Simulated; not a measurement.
# B2YIr3WS2, r2SCAN: a self-consistent calculation at fixed positions

Program: an electronic-structure code (development build), plane waves with its own PAW datasets. The cell is a stack of two films. It was generated, and needn't be a real material.

## Input

Lengths are in Å, energies in eV and positions fractional. Keys for the starting density, mixing and convergence are left out.

```yaml
crystal:
  lattice:
    - [3.058321, -0.015883, 0.010679]
    - [-0.792578, 5.817988, 0.001013]
    - [0.026412, 0.004882, 7.587347]
  atoms:
    - { symbol: B, position: [0.238871, 0.309219, 0.283966] }
    - { symbol: B, position: [0.202942, 0.794897, 0.086602] }
    - { symbol: "Y", position: [0.244897, 0.786232, 0.464956] }
    - { symbol: Ir, position: [0.728365, 0.295132, 0.458896] }
    - { symbol: Ir, position: [0.701415, 0.055725, 0.178896] }
    - { symbol: Ir, position: [0.718304, 0.560523, 0.180241] }
    - { symbol: W, position: [0.276176, 0.172231, 0.705126] }
    - { symbol: S, position: [0.657913, 0.888311, 0.792907] }
    - { symbol: S, position: [0.8428, 0.411156, 0.858369] }
kpoints:
  mp_grid: { grid: [6, 3, 3], shift: [0.0, 0.5, 0.5] }
magnetization:
  spin_polarized: false
scf:
  occupations: { method: methfessel_paxton, width: 0.0261 }
  lower_state_search: "off"
hamiltonian:
  pseudopotentials: { kind: paw }
  xc: r2scan
basis:
  ecutwfc: 500
```

## Result

- Free energy: -52227.7595 eV per cell, -5803.0844 eV per atom (its zero depends on the PAW datasets)
- Energy extrapolated to zero smearing: -52227.7595 eV per cell
- Valence electrons: 94
- k-points at the start of the run: 28
- Spin: not polarised

Electrons near each atom are the smooth valence density's integral over a sphere (radii in Å: B 1.15, Y 1.40, Ir 1.40, W 1.40, S 1.32). The spheres may overlap, only waves up to 11 Å⁻¹ are summed, and the values aren't ionic charges.

| Atom | Electrons |
|---|---|
| B 1 | 3.45 |
| B 2 | 2.90 |
| Y 3 | 9.03 |
| Ir 4 | 16.71 |
| Ir 5 | 16.18 |
| Ir 6 | 16.36 |
| W 7 | 12.98 |
| S 8 | 5.62 |
| S 9 | 5.51 |

Long-wave Fourier components of the smooth valence density, as its integral over the cell times exp(-iG·r), in electrons:

| h k l | d, Å | Re | Im |
|---|---|---|---|
| 0 0 1 | 7.587 | -8.10 | -16.9 |
| 0 1 0 | 5.814 | 2.84 | -14.8 |
| 0 1 1 | 4.618 | 5.81 | 15.3 |
| 0 1 -1 | 4.612 | -5.82 | 3.41 |
| 0 0 2 | 3.794 | -11.3 | -10.1 |
| 0 1 2 | 3.179 | -3.70 | -2.87 |
| 0 1 -2 | 3.175 | -6.69 | 7.01 |
| 1 0 0 | 3.028 | -7.06 | 18.7 |
| 0 2 0 | 2.907 | -2.67 | -5.25 |
| 1 -1 0 | 2.855 | -10.3 | -8.47 |
| 1 0 1 | 2.819 | 19.0 | 9.27 |
| 1 0 -1 | 2.806 | -18.6 | 3.43 |
| 0 2 1 | 2.716 | 11.6 | -18.4 |
| 0 2 -1 | 2.713 | 24.6 | 2.20 |

This state isn't known to be the ground state.
